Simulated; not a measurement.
# Pb2Ti2O6, r2SCAN +U: a self-consistent calculation at fixed positions

Program: an electronic-structure code (development build), plane waves with its own PAW datasets. The cell matches entry 2107530 of the Crystallography Open Database, at 0.978 times its volume per atom.

## Input

Lengths are in Å, energies in eV and positions fractional. Keys for the starting density, mixing and convergence are left out.

```yaml
crystal:
  lattice:
    - [3.93400141, 3.93400141, 0.0]
    - [0.0, 3.93400141, 3.93400141]
    - [3.93400141, 0.0, 3.93400141]
  atoms:
    - { symbol: Pb, position: [0.0, 0.0, 0.0] }
    - { symbol: Pb, position: [0.5, 0.5, 0.5] }
    - { symbol: Ti, position: [0.25, 0.25, 0.25] }
    - { symbol: Ti, position: [0.75, 0.75, 0.75] }
    - { symbol: O, position: [0.0, 0.5, 0.0] }
    - { symbol: O, position: [0.5, 0.0, 0.5] }
    - { symbol: O, position: [0.0, 0.0, 0.5] }
    - { symbol: O, position: [0.5, 0.5, 0.0] }
    - { symbol: O, position: [0.0, 0.5, 0.5] }
    - { symbol: O, position: [0.5, 0.0, 0.0] }
kpoints:
  mp_grid: { grid: [4, 4, 4], shift: [0.0, 0.0, 0.0] }
magnetization:
  spin_polarized: false
scf:
  occupations: { method: fermi_dirac }
hamiltonian:
  pseudopotentials: { kind: paw }
  xc: r2scan
  hubbard:
    projectors: all-electron-ortho-atomic
    sites: [{ species: Ti, l: d, u: 5.26, j: 0.93 }]
basis:
  ecutwfc: 500
```

## Result

- Free energy: -32264.3965 eV per cell, -3226.4396 eV per atom (its zero depends on the PAW datasets)
- Energy extrapolated to zero smearing: -32264.3965 eV per cell
- Valence electrons: 88
- k-points at the start of the run: 8
- Spin: not polarised

Electrons near each atom are the smooth valence density's integral over a sphere (radii in Å: Pb 1.40, Ti 1.40, O 0.95). The spheres may overlap, only waves up to 11 Å⁻¹ are summed, and the values aren't ionic charges.

| Atom | Electrons |
|---|---|
| Pb 1 | 11.78 |
| Pb 2 | 11.78 |
| Ti 3 | 11.76 |
| Ti 4 | 11.76 |
| O 5 | 5.76 |
| O 6 | 5.76 |
| O 7 | 5.76 |
| O 8 | 5.76 |
| O 9 | 5.76 |
| O 10 | 5.76 |

Eigenvalues of the Hubbard occupation matrices (for one spin):

- Ti 3 3d: 0.15 0.15 0.15 0.29 0.29
- Ti 4 3d: 0.15 0.15 0.15 0.29 0.29

Long-wave Fourier components of the smooth valence density, as its integral over the cell times exp(-iG·r), in electrons:

| h k l | d, Å | Re | Im |
|---|---|---|---|
| 1 0 1 | 3.934 | -8.55 | 0.00 |
| 1 1 0 | 3.934 | -8.55 | 0.00 |
| 0 1 1 | 3.934 | -8.55 | 0.00 |
| 1 2 1 | 2.782 | 18.4 | 0.00 |
| 0 1 -1 | 2.782 | 18.4 | 0.00 |
| 1 -1 0 | 2.782 | 18.4 | 0.00 |
| 2 1 1 | 2.782 | 18.4 | 0.00 |
| 1 0 -1 | 2.782 | 18.4 | 0.00 |
| 1 1 2 | 2.782 | 18.4 | 0.00 |
| 0 2 0 | 2.271 | 21.2 | 0.00 |
| 2 0 0 | 2.271 | 21.2 | 0.00 |
| 2 2 2 | 2.271 | 21.2 | 0.00 |
| 0 0 2 | 2.271 | 21.2 | 0.00 |
| 2 0 2 | 1.967 | 35.6 | 0.00 |

This state isn't known to be the ground state.
